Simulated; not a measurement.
# Ag2Zn4Ga2S8, r2SCAN: a self-consistent calculation at fixed positions

Program: an electronic-structure code (development build), plane waves with its own PAW datasets. The cell is a known structure type with other elements put in, at an estimated volume. It was generated, and needn't be a real material.

## Input

Lengths are in Å, energies in eV and positions fractional. Keys for the starting density, mixing and convergence are left out.

```yaml
crystal:
  lattice:
    - [7.803342, 0.0, 0.0]
    - [0.0, 6.652806, 0.0]
    - [0.0, 0.0, 6.328765]
  atoms:
    - { symbol: Ag, position: [0.0, 0.33896, 0.50805] }
    - { symbol: Ag, position: [0.5, 0.66104, 0.00805] }
    - { symbol: Zn, position: [0.25226, 0.82638, 0.51089] }
    - { symbol: Zn, position: [0.24774, 0.17362, 0.01089] }
    - { symbol: Zn, position: [0.74774, 0.82638, 0.51089] }
    - { symbol: Zn, position: [0.75226, 0.17362, 0.01089] }
    - { symbol: Ga, position: [0.5, 0.32571, 0.50781] }
    - { symbol: Ga, position: [0.0, 0.67429, 0.00781] }
    - { symbol: S, position: [0.26431, 0.1725, 0.3949] }
    - { symbol: S, position: [0.23569, 0.8275, 0.8949] }
    - { symbol: S, position: [0.73569, 0.1725, 0.3949] }
    - { symbol: S, position: [0.76431, 0.8275, 0.8949] }
    - { symbol: S, position: [0.0, 0.6778, 0.3619] }
    - { symbol: S, position: [0.5, 0.3222, 0.8619] }
    - { symbol: S, position: [0.5, 0.6394, 0.3949] }
    - { symbol: S, position: [0.0, 0.3606, 0.8949] }
kpoints:
  mp_grid: { grid: [3, 3, 3], shift: [0.5, 0.0, 0.5] }
magnetization:
  spin_polarized: false
scf:
  occupations: { method: fermi_dirac }
  lower_state_search: "off"
hamiltonian:
  pseudopotentials: { kind: paw }
  xc: r2scan
basis:
  ecutwfc: 500
```

## Result

- Free energy: -43349.7054 eV per cell, -2709.3566 eV per atom (its zero depends on the PAW datasets)
- Energy extrapolated to zero smearing: -43349.7054 eV per cell
- Valence electrons: 160
- k-points at the start of the run: 8
- Spin: not polarised

Electrons near each atom are the smooth valence density's integral over a sphere (radii in Å: Ag 1.40, Zn 1.40, Ga 1.40, S 1.32). The spheres may overlap, only waves up to 11 Å⁻¹ are summed, and the values aren't ionic charges.

| Atom | Electrons |
|---|---|
| Ag 1 | 18.22 |
| Ag 2 | 18.22 |
| Zn 3 | 11.20 |
| Zn 4 | 11.20 |
| Zn 5 | 11.20 |
| Zn 6 | 11.20 |
| Ga 7 | 12.54 |
| Ga 8 | 12.54 |
| S 9 | 5.49 |
| S 10 | 5.49 |
| S 11 | 5.49 |
| S 12 | 5.49 |
| S 13 | 5.50 |
| S 14 | 5.50 |
| S 15 | 5.49 |
| S 16 | 5.49 |

Long-wave Fourier components of the smooth valence density, as its integral over the cell times exp(-iG·r), in electrons:

| h k l | d, Å | Re | Im |
|---|---|---|---|
| 0 1 0 | 6.653 | -10.4 | 0.00 |
| 1 1 0 | 5.063 | 0.00 | -5.77 |
| 1 -1 0 | 5.063 | 0.00 | 5.77 |
| 1 0 1 | 4.915 | -7.14 | 0.16 |
| 1 0 -1 | 4.915 | -7.14 | -0.16 |
| 0 1 1 | 4.585 | 0.48 | 12.1 |
| 0 1 -1 | 4.585 | -0.48 | 12.1 |
| 1 1 1 | 3.953 | 5.44 | -0.34 |
| 1 1 -1 | 3.953 | 5.44 | 0.34 |
| 1 -1 1 | 3.953 | 5.44 | -0.34 |
| 1 -1 -1 | 3.953 | 5.44 | 0.34 |
| 2 0 0 | 3.902 | 12.3 | 0.00 |
| 2 1 0 | 3.366 | -52.3 | 0.00 |
| 2 -1 0 | 3.366 | -52.3 | 0.00 |

This state isn't known to be the ground state.
